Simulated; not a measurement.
# MnBr2, a composed functional: a self-consistent calculation at fixed positions

Program: an electronic-structure code (development build), plane waves with its own PAW datasets. The cell is a known structure type with other elements put in, at an estimated volume. It was generated, and needn't be a real material.

## Input

Lengths are in Å, energies in eV and positions fractional. Keys for the starting density, mixing and convergence are left out.

```yaml
crystal:
  lattice:
    - [3.822738, 0.0, 0.0]
    - [-1.911369, 3.310593, 0.0]
    - [0.0, 0.0, 6.267086]
  atoms:
    - { symbol: Mn, position: [0.0, 0.0, 0.0], spin: 4.5 }
    - { symbol: Br, position: [0.33333, 0.66667, 0.25], spin: 0.0 }
    - { symbol: Br, position: [0.66667, 0.33333, 0.75], spin: 0.0 }
kpoints:
  mp_grid: { grid: [3, 3, 2], shift: [0, 0, 0] }
magnetization:
  spin_polarized: true
scf:
  occupations: { method: fermi_dirac }
hamiltonian:
  pseudopotentials: { kind: paw }
  xc:
    exchange: pbe
    correlation: pbe
    exx: { coeff: 0.273, omega: 0.266 }
basis:
  ecutwfc: 420
```

## Result

The hybrid ran on the mesh above. Its free energy and density were then corrected to a 5×5×3 mesh, by adding the change that a PBE run showed between the two meshes.

- Free energy: -9472.2634 eV per cell, -3157.4211 eV per atom (its zero depends on the PAW datasets)
- Valence electrons: 29
- k-points at the start of the run: 6
- Spin: collinear
- Total spin moment of the cell: about 5.0 μB

Electrons near each atom are the smooth valence density's integral over a sphere (radii in Å: Mn 1.40, Br 1.40). The spheres may overlap, only waves up to 11 Å⁻¹ are summed, and the values aren't ionic charges. The spin moments are the program's own, from other spheres that don't overlap.

| Atom | Electrons | Spin moment, μB |
|---|---|---|
| Mn 1 | 13.76 | 4.58 |
| Br 2 | 6.14 | 0.07 |
| Br 3 | 6.14 | 0.07 |

Long-wave Fourier components of the smooth valence density, as its integral over the cell times exp(-iG·r), in electrons:

| h k l | d, Å | Re | Im |
|---|---|---|---|
| 0 0 1 | 6.267 | 13.4 | 0.00 |
| 0 1 0 | 3.311 | 7.44 | 0.00 |
| 1 0 0 | 3.311 | 7.44 | 0.00 |
| 1 -1 0 | 3.311 | 7.44 | 0.00 |
| 0 0 2 | 3.134 | 4.36 | 0.00 |
| 0 1 1 | 2.927 | 14.8 | 0.00 |
| 0 1 -1 | 2.927 | 5.36 | 0.00 |
| 1 0 1 | 2.927 | 5.36 | 0.00 |
| 1 0 -1 | 2.927 | 14.8 | 0.00 |
| 1 -1 1 | 2.927 | 14.8 | 0.00 |
| 1 -1 -1 | 2.927 | 5.36 | 0.00 |
| 0 1 2 | 2.276 | 9.99 | 0.00 |
| 0 1 -2 | 2.276 | 9.82 | 0.00 |
| 1 0 2 | 2.276 | 9.82 | 0.00 |

This state isn't known to be the ground state.
